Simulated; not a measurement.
# S2PtRb2, r2SCAN: a self-consistent calculation at fixed positions

Program: an electronic-structure code (development build), plane waves with its own PAW datasets. The cell is strained, with displaced atoms. It was generated, and needn't be a real material.

## Input

Lengths are in Å, energies in eV and positions fractional. Keys for the starting density, mixing and convergence are left out.

```yaml
crystal:
  lattice:
    - [-0.017383, -0.001966, 3.659291]
    - [4.951163, -3.674092, 1.808058]
    - [4.949778, 3.64882, -1.855192]
  atoms:
    - { symbol: S, position: [0.731425, 0.812529, 0.20944] }
    - { symbol: S, position: [0.306217, 0.218958, 0.788543] }
    - { symbol: Pt, position: [0.031276, 0.996225, 0.998181] }
    - { symbol: Rb, position: [0.51244, 0.686357, 0.691455] }
    - { symbol: Rb, position: [0.494282, 0.319258, 0.311103] }
kpoints:
  mp_grid: { grid: [6, 3, 3], shift: [0.5, 0.5, 0.5] }
magnetization:
  spin_polarized: false
scf:
  occupations: { method: fermi_dirac }
  lower_state_search: "off"
hamiltonian:
  pseudopotentials: { kind: paw }
  xc: r2scan
basis:
  ecutwfc: 500
```

## Result

- Free energy: -20909.8247 eV per cell, -4181.9649 eV per atom (its zero depends on the PAW datasets)
- Energy extrapolated to zero smearing: -20909.8246 eV per cell
- Valence electrons: 48
- k-points at the start of the run: 27
- Spin: not polarised

Electrons near each atom are the smooth valence density's integral over a sphere (radii in Å: S 1.32, Pt 1.40, Rb 1.40). The spheres may overlap, only waves up to 11 Å⁻¹ are summed, and the values aren't ionic charges.

| Atom | Electrons |
|---|---|
| S 1 | 5.50 |
| S 2 | 5.41 |
| Pt 3 | 17.15 |
| Rb 4 | 7.48 |
| Rb 5 | 7.48 |

Long-wave Fourier components of the smooth valence density, as the integral over the cell of the density times exp(-iG·r), in electrons:

| h k l | d, Å | Re | Im |
|---|---|---|---|
| 0 1 0 | 5.901 | 12.8 | 0.18 |
| 0 0 1 | 5.872 | 12.9 | 0.25 |
| 0 1 1 | 4.950 | 14.8 | -0.07 |
| 0 1 -1 | 3.660 | 16.9 | 0.70 |
| 1 0 -1 | 3.443 | 9.45 | -1.77 |
| 1 1 0 | 3.422 | 8.97 | -0.79 |
| 1 1 -1 | 3.275 | 0.60 | -1.48 |
| 1 0 0 | 3.272 | 0.99 | -1.95 |
| 0 2 1 | 3.014 | 20.2 | -0.03 |
| 0 1 2 | 3.003 | 19.4 | 0.13 |
| 0 2 0 | 2.950 | 0.99 | 1.54 |
| 0 0 2 | 2.936 | 0.23 | 0.28 |
| 1 -1 -1 | 2.743 | 13.4 | -2.25 |
| 1 0 -2 | 2.739 | 13.7 | -2.07 |

This state isn't known to be the ground state.
